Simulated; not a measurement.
# Cr8Ta4, r2SCAN +U: a self-consistent calculation at fixed positions

Program: an electronic-structure code (development build), plane waves with its own PAW datasets. The cell is strained, with displaced atoms. It was generated, and needn't be a real material.

## Input

Lengths are in Å, energies in eV and positions fractional. Keys for the starting density, mixing and convergence are left out.

```yaml
crystal:
  lattice:
    - [4.933365, 0.002416, -0.02714]
    - [-2.46459, 4.298458, 0.025502]
    - [-0.044427, 0.022555, 8.143269]
  atoms:
    - { symbol: Cr, position: [0.89261, 0.688209, 0.273008] }
    - { symbol: Cr, position: [0.178874, 0.808378, 0.726029] }
    - { symbol: Cr, position: [0.391333, 0.208518, 0.23586] }
    - { symbol: Cr, position: [0.16858, 0.347063, 0.757848] }
    - { symbol: Cr, position: [0.821542, 0.169906, 0.242618] }
    - { symbol: Cr, position: [0.691192, 0.846287, 0.729565] }
    - { symbol: Ta, position: [0.356325, 0.659512, 0.071067] }
    - { symbol: Ta, position: [0.643447, 0.351625, 0.564766] }
    - { symbol: Ta, position: [0.382448, 0.649555, 0.442314] }
    - { symbol: Ta, position: [0.68797, 0.37788, 0.944238] }
    - { symbol: Cr, position: [0.042095, 0.060533, 0.988148] }
    - { symbol: Cr, position: [0.026827, 0.985264, 0.530302] }
kpoints:
  mp_grid: { grid: [4, 4, 3], shift: [0.0, 0.0, 0.5] }
magnetization:
  spin_polarized: false
scf:
  occupations: { method: gaussian, width: 0.0622 }
  lower_state_search: "off"
hamiltonian:
  pseudopotentials: { kind: paw }
  xc: r2scan
  hubbard:
    projectors: all-electron-ortho-atomic
    sites: [{ species: Ta, l: d, u_eff: 2.7 }]
basis:
  ecutwfc: 500
```

## Result

- Free energy: -66821.9172 eV per cell, -5568.4931 eV per atom (its zero depends on the PAW datasets)
- Energy extrapolated to zero smearing: -66821.9067 eV per cell
- Valence electrons: 164
- k-points at the start of the run: 26
- Spin: not polarised

Electrons near each atom are the smooth valence density's integral over a sphere (radii in Å: Cr 1.40, Ta 1.40). The spheres may overlap, only waves up to 11 Å⁻¹ are summed, and the values aren't ionic charges.

| Atom | Electrons |
|---|---|
| Cr 1 | 13.77 |
| Cr 2 | 14.12 |
| Cr 3 | 13.95 |
| Cr 4 | 14.08 |
| Cr 5 | 13.82 |
| Cr 6 | 14.06 |
| Ta 7 | 11.14 |
| Ta 8 | 11.31 |
| Ta 9 | 11.26 |
| Ta 10 | 11.12 |
| Cr 11 | 13.82 |
| Cr 12 | 14.25 |

Eigenvalues of the Hubbard occupation matrices (for one spin):

- Ta 7 5d: 0.35 0.35 0.37 0.43 0.44
- Ta 8 5d: 0.34 0.38 0.39 0.42 0.45
- Ta 9 5d: 0.34 0.35 0.40 0.43 0.45
- Ta 10 5d: 0.35 0.37 0.40 0.41 0.41

Long-wave Fourier components of the smooth valence density, as its integral over the cell times exp(-iG·r), in electrons:

| h k l | d, Å | Re | Im |
|---|---|---|---|
| 0 0 1 | 8.143 | -3.09 | 2.85 |
| 0 1 0 | 4.300 | 7.73 | -1.57 |
| 1 0 0 | 4.281 | 12.1 | -2.01 |
| 1 -1 0 | 4.277 | 17.5 | -1.86 |
| 0 0 2 | 4.071 | -19.0 | -9.16 |
| 0 1 1 | 3.811 | -11.4 | -7.91 |
| 1 -1 -1 | 3.806 | 7.66 | 0.44 |
| 1 0 -1 | 3.800 | -8.04 | -7.33 |
| 0 1 -1 | 3.793 | 8.11 | -12.4 |
| 1 0 1 | 3.779 | 10.4 | 3.56 |
| 1 -1 1 | 3.768 | -11.3 | 9.55 |
| 1 -1 -2 | 2.967 | 9.35 | -1.87 |
| 0 1 2 | 2.965 | 0.73 | -8.67 |
| 1 0 -2 | 2.960 | 0.59 | -4.99 |

This state isn't known to be the ground state.
